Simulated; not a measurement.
# NiF6Pt, r2SCAN: a self-consistent calculation at fixed positions

Program: an electronic-structure code (development build), plane waves with its own PAW datasets. The cell is a slab in vacuum. It was generated, and needn't be a real material.

## Input

Lengths are in Å, energies in eV and positions fractional. Keys for the starting density, mixing and convergence are left out.

```yaml
crystal:
  lattice:
    - [4.77294, 0.0, 0.0]
    - [2.57784, 4.721169, 0.0]
    - [0.0, 0.0, 12.838962]
  atoms:
    - { symbol: Ni, position: [0.471485, 0.486354, 0.019029] }
    - { symbol: F, position: [0.797723, 0.552211, 0.253482] }
    - { symbol: F, position: [0.19185, 0.641657, 0.138539] }
    - { symbol: F, position: [0.683131, 0.704202, 0.060092] }
    - { symbol: F, position: [0.763416, 0.161857, 0.099469] }
    - { symbol: F, position: [0.349127, 0.096428, 0.213565] }
    - { symbol: F, position: [0.881429, 0.021631, 0.291948] }
    - { symbol: Pt, position: [0.783703, 0.852115, 0.179447] }
kpoints:
  mp_grid: { grid: [4, 4, 1], shift: [0.5, 0.0, 0.0] }
magnetization:
  spin_polarized: false
scf:
  occupations: { method: fermi_dirac }
  lower_state_search: "off"
hamiltonian:
  pseudopotentials: { kind: paw }
  xc: r2scan
basis:
  ecutwfc: 500
```

## Result

- Free energy: -23231.6159 eV per cell, -2903.9520 eV per atom (its zero depends on the PAW datasets)
- Energy extrapolated to zero smearing: -23231.4543 eV per cell
- Valence electrons: 78
- k-points at the start of the run: 8
- Spin: not polarised

Electrons near each atom are the smooth valence density's integral over a sphere (radii in Å: Ni 1.38, F 0.96, Pt 1.40). The spheres may overlap, only waves up to 11 Å⁻¹ are summed, and the values aren't ionic charges.

| Atom | Electrons |
|---|---|
| Ni 1 | 17.34 |
| F 2 | 6.71 |
| F 3 | 6.85 |
| F 4 | 6.80 |
| F 5 | 6.77 |
| F 6 | 6.70 |
| F 7 | 6.69 |
| Pt 8 | 18.19 |

Long-wave Fourier components of the smooth valence density, as its integral over the cell times exp(-iG·r), in electrons:

| h k l | d, Å | Re | Im |
|---|---|---|---|
| 0 0 1 | 12.839 | 40.8 | -50.2 |
| 0 0 2 | 6.420 | -6.42 | -32.8 |
| 0 1 0 | 4.721 | -4.07 | 13.0 |
| 0 1 1 | 4.431 | -3.39 | -1.72 |
| 0 1 -1 | 4.431 | -23.7 | 16.0 |
| 1 1 0 | 4.328 | 5.41 | 14.6 |
| 0 0 3 | 4.280 | -2.32 | -1.66 |
| 1 0 0 | 4.189 | -9.20 | 21.3 |
| 1 1 1 | 4.101 | 20.2 | 15.3 |
| 1 1 -1 | 4.101 | 0.31 | 2.24 |
| 1 0 1 | 3.982 | 1.25 | 2.57 |
| 1 0 -1 | 3.982 | -33.2 | 11.3 |
| 0 1 2 | 3.803 | -12.6 | -3.71 |
| 0 1 -2 | 3.803 | -32.4 | -4.01 |

This state isn't known to be the ground state.
